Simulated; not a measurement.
# Ti2Fe4O8, PBE +U: a self-consistent calculation at fixed positions

Program: an electronic-structure code (development build), plane waves with its own PAW datasets. The cell matches entry 9005222 of the Crystallography Open Database, at 1.026 times its volume per atom.

## Input

Lengths are in Å, energies in eV and positions fractional. Keys for the starting density, mixing and convergence are left out.

```yaml
crystal:
  lattice:
    - [0.0, 4.30819798, 4.30819798]
    - [4.30819798, 0.0, 4.30819798]
    - [4.30819798, 4.30819798, 0.0]
  atoms:
    - { symbol: Ti, position: [0.125, 0.125, 0.125], spin: 1.0 }
    - { symbol: Ti, position: [0.875, 0.875, 0.875], spin: 1.0 }
    - { symbol: Fe, position: [0.5, 0.5, 0.5], spin: 4.0 }
    - { symbol: Fe, position: [0.0, 0.5, 0.5], spin: -4.0 }
    - { symbol: Fe, position: [0.5, 0.5, 0.0], spin: -4.0 }
    - { symbol: Fe, position: [0.5, 0.0, 0.5], spin: -4.0 }
    - { symbol: O, position: [0.2602, 0.2602, 0.2602] }
    - { symbol: O, position: [0.2806, 0.7398, 0.7398] }
    - { symbol: O, position: [0.2602, 0.2602, 0.7194] }
    - { symbol: O, position: [0.7398, 0.2806, 0.7398] }
    - { symbol: O, position: [0.7194, 0.2602, 0.2602] }
    - { symbol: O, position: [0.7398, 0.7398, 0.7398] }
    - { symbol: O, position: [0.2602, 0.7194, 0.2602] }
    - { symbol: O, position: [0.7398, 0.7398, 0.2806] }
kpoints:
  mp_grid: { grid: [4, 4, 4], shift: [0.0, 0.0, 0.0] }
magnetization:
  spin_polarized: true
scf:
  occupations: { method: gaussian, width: 0.0131 }
hamiltonian:
  pseudopotentials: { kind: paw }
  xc: pbe
  hubbard:
    projectors: all-electron-ortho-atomic
    sites:
      - { species: Fe, l: d, u: 7.66, j: 0.59 }
      - { species: Ti, l: d, u: 6.57, j: 0.71 }
basis:
  ecutwfc: 420
```

## Result

- Free energy: -27447.6770 eV per cell, -1960.5484 eV per atom (its zero depends on the PAW datasets)
- Energy extrapolated to zero smearing: -27447.6770 eV per cell
- Valence electrons: 136
- k-points at the start of the run: 36 (the crystal's symmetry wasn't imposed)
- Spin: collinear
- Total spin moment of the cell: about -8.0 μB

Electrons near each atom are the smooth valence density's integral over a sphere (radii in Å: Ti 1.40, Fe 1.40, O 0.95). The spheres may overlap, only waves up to 11 Å⁻¹ are summed, and the values aren't ionic charges. The spin moments are the program's own, from other spheres that don't overlap.

| Atom | Electrons | Spin moment, μB |
|---|---|---|
| Ti 1 | 11.05 | 0.68 |
| Ti 2 | 11.06 | 0.68 |
| Fe 3 | 15.75 | 3.42 |
| Fe 4 | 15.48 | -4.03 |
| Fe 5 | 15.75 | -3.44 |
| Fe 6 | 15.49 | -4.03 |
| O 7 | 5.76 | -0.17 |
| O 8 | 5.77 | -0.08 |
| O 9 | 5.76 | -0.14 |
| O 10 | 5.77 | -0.09 |
| O 11 | 5.77 | -0.09 |
| O 12 | 5.76 | -0.18 |
| O 13 | 5.77 | -0.10 |
| O 14 | 5.76 | -0.14 |

Long-wave Fourier components of the smooth valence density, as its integral over the cell times exp(-iG·r), in electrons:

| h k l | d, Å | Re | Im |
|---|---|---|---|
| 0 0 1 | 4.975 | -18.0 | 0.00 |
| 0 1 0 | 4.975 | -18.4 | 0.00 |
| 1 0 0 | 4.975 | -18.4 | 0.00 |
| 1 1 1 | 4.975 | 18.1 | 0.00 |
| 0 1 1 | 4.308 | -0.01 | -0.06 |
| 1 1 0 | 4.308 | 0.53 | 0.06 |
| 0 1 -1 | 3.046 | 15.0 | 0.00 |
| 1 0 -1 | 3.046 | 15.1 | 0.00 |
| 1 1 2 | 3.046 | -14.7 | 0.00 |
| 1 2 1 | 3.046 | -15.1 | 0.00 |
| 1 -1 0 | 3.046 | 15.6 | 0.00 |
| 2 1 1 | 3.046 | -15.0 | 0.00 |
| 0 1 2 | 2.598 | -28.9 | -0.11 |
| 0 2 1 | 2.598 | -28.5 | -0.10 |

This state isn't known to be the ground state.
